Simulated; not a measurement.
# BaB2O5Ag, PBE with spin-orbit coupling: a self-consistent calculation at fixed positions

Program: an electronic-structure code (development build), plane waves with its own PAW datasets. The cell is a known structure type with other elements put in, at an estimated volume. It was generated, and needn't be a real material.

## Input

Lengths are in Å, energies in eV and positions fractional. Keys for the starting density, mixing and convergence are left out.

```yaml
crystal:
  lattice:
    - [3.334075, 4.71192, 0.0]
    - [3.334075, -4.71192, 0.0]
    - [0.436725, 0.0, -4.059726]
  atoms:
    - { symbol: Ba, position: [0.0, 0.0, 0.0] }
    - { symbol: B, position: [0.4879, 0.8705, 0.6] }
    - { symbol: B, position: [0.1295, 0.5121, 0.4] }
    - { symbol: O, position: [0.238, 0.762, 0.5] }
    - { symbol: O, position: [0.5411, 0.0853, 0.757] }
    - { symbol: O, position: [0.9147, 0.4589, 0.243] }
    - { symbol: O, position: [0.6666, 0.7608, 0.535] }
    - { symbol: O, position: [0.2392, 0.3334, 0.465] }
    - { symbol: Ag, position: [0.5898, 0.4102, 0.5] }
kpoints:
  mp_grid: { grid: [4, 4, 5], shift: [0.5, 0.5, 0.0] }
magnetization:
  noncollinear: true
  spin_orbit: true
scf:
  occupations: { method: fermi_dirac }
hamiltonian:
  pseudopotentials: { kind: paw_fr }
  xc: pbe
basis:
  ecutwfc: 420
```

## Result

- Free energy: -16701.4547 eV per cell, -1855.7172 eV per atom (its zero depends on the PAW datasets)
- Energy extrapolated to zero smearing: -16701.3937 eV per cell
- Valence electrons: 65
- k-points at the start of the run: 26
- Spin: spinor wavefunctions, with every site's spin moment under 0.01 μB

Electrons near each atom are the smooth valence density's integral over a sphere (radii in Å: Ba 1.40, B 1.15, O 0.95, Ag 1.40). The spheres may overlap, only waves up to 11 Å⁻¹ are summed, and the values aren't ionic charges.

| Atom | Electrons |
|---|---|
| Ba 1 | 7.32 |
| B 2 | 4.89 |
| B 3 | 4.89 |
| O 4 | 5.91 |
| O 5 | 5.84 |
| O 6 | 5.84 |
| O 7 | 5.87 |
| O 8 | 5.87 |
| Ag 9 | 18.68 |

Long-wave Fourier components of the smooth valence density, as its integral over the cell times exp(-iG·r), in electrons:

| h k l | d, Å | Re | Im |
|---|---|---|---|
| 0 1 0 | 5.422 | -10.3 | -5.13 |
| 1 0 0 | 5.422 | -10.3 | 5.13 |
| 1 -1 0 | 4.712 | 3.17 | -9.42 |
| 0 0 1 | 4.060 | -27.2 | 0.00 |
| 0 1 1 | 3.395 | 16.4 | 11.6 |
| 1 0 1 | 3.395 | 16.4 | -11.6 |
| 1 1 0 | 3.315 | 5.21 | 0.00 |
| 0 1 -1 | 3.122 | 17.7 | -9.61 |
| 1 0 -1 | 3.122 | 17.7 | 9.61 |
| 1 -1 1 | 3.076 | -3.79 | 5.74 |
| 1 -1 -1 | 3.076 | -3.79 | 5.74 |
| 1 -2 0 | 2.839 | 4.45 | 12.0 |
| 2 -1 0 | 2.839 | 4.45 | 12.0 |
| 1 1 1 | 2.714 | -9.26 | 0.00 |

A later search on this cell and these settings reached a state 2.1 meV per atom lower, so the state above isn't the ground state.
